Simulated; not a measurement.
# ErTmTl6, PBE: a self-consistent calculation at fixed positions

Program: an electronic-structure code (development build), plane waves with its own PAW datasets. The cell is a crystal's, with a point defect. It was generated, and needn't be a real material.

## Input

Lengths are in Å, energies in eV and positions fractional. Keys for the starting density, mixing and convergence are left out.

```yaml
crystal:
  lattice:
    - [9.30945, 0.0217, -0.057176]
    - [0.01085, 4.668968, -0.013705]
    - [-0.028588, -0.013705, 4.659479]
  atoms:
    - { symbol: Er, position: [0.994903, 0.978303, 0.995968] }
    - { symbol: Tm, position: [0.504148, 0.006562, 0.98419] }
    - { symbol: Tl, position: [0.983644, 0.476235, 0.460185] }
    - { symbol: Tl, position: [0.507165, 0.473685, 0.472697] }
    - { symbol: Tl, position: [0.24694, 0.993469, 0.479166] }
    - { symbol: Tl, position: [0.767314, 0.978141, 0.499192] }
    - { symbol: Tl, position: [0.266936, 0.517222, 0.977081] }
    - { symbol: Tl, position: [0.755946, 0.462161, 0.000512] }
kpoints:
  mp_grid: { grid: [2, 4, 4], shift: [0.0, 0.0, 0.5] }
magnetization:
  spin_polarized: false
scf:
  occupations: { method: fermi_dirac }
  lower_state_search: "off"
hamiltonian:
  pseudopotentials: { kind: paw }
  xc: pbe
basis:
  ecutwfc: 420
```

## Result

- Free energy: -93663.7774 eV per cell, -11707.9722 eV per atom (its zero depends on the PAW datasets)
- Energy extrapolated to zero smearing: -93663.2896 eV per cell
- Valence electrons: 123
- k-points at the start of the run: 16
- Spin: not polarised

Electrons near each atom are the smooth valence density's integral over a sphere (radii in Å: Er 1.40, Tm 1.40, Tl 1.40). The spheres may overlap, only waves up to 11 Å⁻¹ are summed, and the values aren't ionic charges.

| Atom | Electrons |
|---|---|
| Er 1 | 20.03 |
| Tm 2 | 20.88 |
| Tl 3 | 11.39 |
| Tl 4 | 11.35 |
| Tl 5 | 11.32 |
| Tl 6 | 11.38 |
| Tl 7 | 11.35 |
| Tl 8 | 11.39 |

Long-wave Fourier components of the smooth valence density, as its integral over the cell times exp(-iG·r), in electrons:

| h k l | d, Å | Re | Im |
|---|---|---|---|
| 1 0 0 | 9.309 | -0.37 | 3.00 |
| 0 1 0 | 4.669 | 17.9 | -0.92 |
| 0 0 1 | 4.659 | 17.9 | -1.68 |
| 2 0 0 | 4.654 | 17.8 | 5.78 |
| 1 0 -1 | 4.187 | -3.07 | 2.10 |
| 1 1 0 | 4.181 | 2.96 | 2.97 |
| 1 -1 0 | 4.166 | -1.88 | -3.49 |
| 1 0 1 | 4.146 | -2.22 | -2.40 |
| 2 0 -1 | 3.313 | 17.1 | 1.29 |
| 0 1 -1 | 3.308 | 17.0 | -1.67 |
| 2 1 0 | 3.304 | 16.4 | -2.85 |
| 2 -1 0 | 3.289 | 17.0 | -0.22 |
| 0 1 1 | 3.288 | 15.8 | 4.44 |
| 2 0 1 | 3.273 | 17.1 | -1.00 |

This state isn't known to be the ground state.
